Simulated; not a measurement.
# As4Se6, a composed functional: a self-consistent calculation at fixed positions

Program: an electronic-structure code (development build), plane waves with its own PAW datasets. The cell matches entry 9017458 of the Crystallography Open Database, at 0.989 times its volume per atom.

## Input

Lengths are in Å, energies in eV and positions fractional. Keys for the starting density, mixing and convergence are left out.

```yaml
crystal:
  lattice:
    - [0.0, 3.716466, 0.0]
    - [6.660743, -1.858233, 0.0]
    - [0.808476, 0.0, -9.240917]
  atoms:
    - { symbol: As, position: [0.205, 0.41, 0.855] }
    - { symbol: As, position: [0.795, 0.59, 0.145] }
    - { symbol: As, position: [0.615, 0.23, 0.555] }
    - { symbol: As, position: [0.385, 0.77, 0.445] }
    - { symbol: Se, position: [0.032, 0.064, 0.718] }
    - { symbol: Se, position: [0.968, 0.936, 0.282] }
    - { symbol: Se, position: [0.78, 0.56, 0.663] }
    - { symbol: Se, position: [0.22, 0.44, 0.337] }
    - { symbol: Se, position: [0.375, 0.75, 0.966] }
    - { symbol: Se, position: [0.625, 0.25, 0.034] }
kpoints:
  mp_grid: { grid: [3, 2, 1], shift: [0, 0, 0] }
magnetization:
  spin_polarized: false
scf:
  occupations: { method: fermi_dirac }
hamiltonian:
  pseudopotentials: { kind: paw }
  xc:
    exchange: pbe
    correlation: pbe
    exx: [{ coeff: 0.384, omega: 0.706 }, { coeff: 0.133 }]
basis:
  ecutwfc: 420
```

## Result

The hybrid ran on the mesh above. Its free energy and density were then corrected to a 5×3×2 mesh, by adding the change that a PBE run showed between the two meshes.

- Free energy: -52258.0011 eV per cell, -5225.8001 eV per atom (its zero depends on the PAW datasets)
- Valence electrons: 156
- k-points at the start of the run: 4
- Spin: not polarised

Electrons near each atom are the smooth valence density's integral over a sphere (radii in Å: As 1.40, Se 1.40). The spheres may overlap, only waves up to 11 Å⁻¹ are summed, and the values aren't ionic charges.

| Atom | Electrons |
|---|---|
| As 1 | 13.84 |
| As 2 | 13.84 |
| As 3 | 13.81 |
| As 4 | 13.81 |
| Se 5 | 14.93 |
| Se 6 | 14.93 |
| Se 7 | 15.00 |
| Se 8 | 15.00 |
| Se 9 | 14.95 |
| Se 10 | 14.95 |

Long-wave Fourier components of the smooth valence density, as the integral over the cell of the density times exp(-iG·r), in electrons:

| h k l | d, Å | Re | Im |
|---|---|---|---|
| 0 0 1 | 9.241 | -1.41 | 0.00 |
| 0 1 0 | 6.635 | -19.7 | 0.00 |
| 0 1 1 | 5.627 | 7.62 | 0.00 |
| 0 1 -1 | 5.180 | -23.3 | 0.00 |
| 0 0 2 | 4.620 | 0.32 | 0.00 |
| 0 1 2 | 3.957 | -12.0 | 0.00 |
| 0 1 -2 | 3.646 | 4.99 | 0.00 |
| 1 0 0 | 3.579 | 0.72 | 0.00 |
| 1 -1 0 | 3.579 | 0.72 | 0.00 |
| 1 0 1 | 3.364 | -4.24 | 0.00 |
| 1 -1 -1 | 3.364 | -4.24 | 0.00 |
| 0 2 0 | 3.318 | -1.75 | 0.00 |
| 1 0 -1 | 3.311 | -4.17 | 0.00 |
| 1 -1 1 | 3.311 | -4.17 | 0.00 |

This state isn't known to be the ground state.
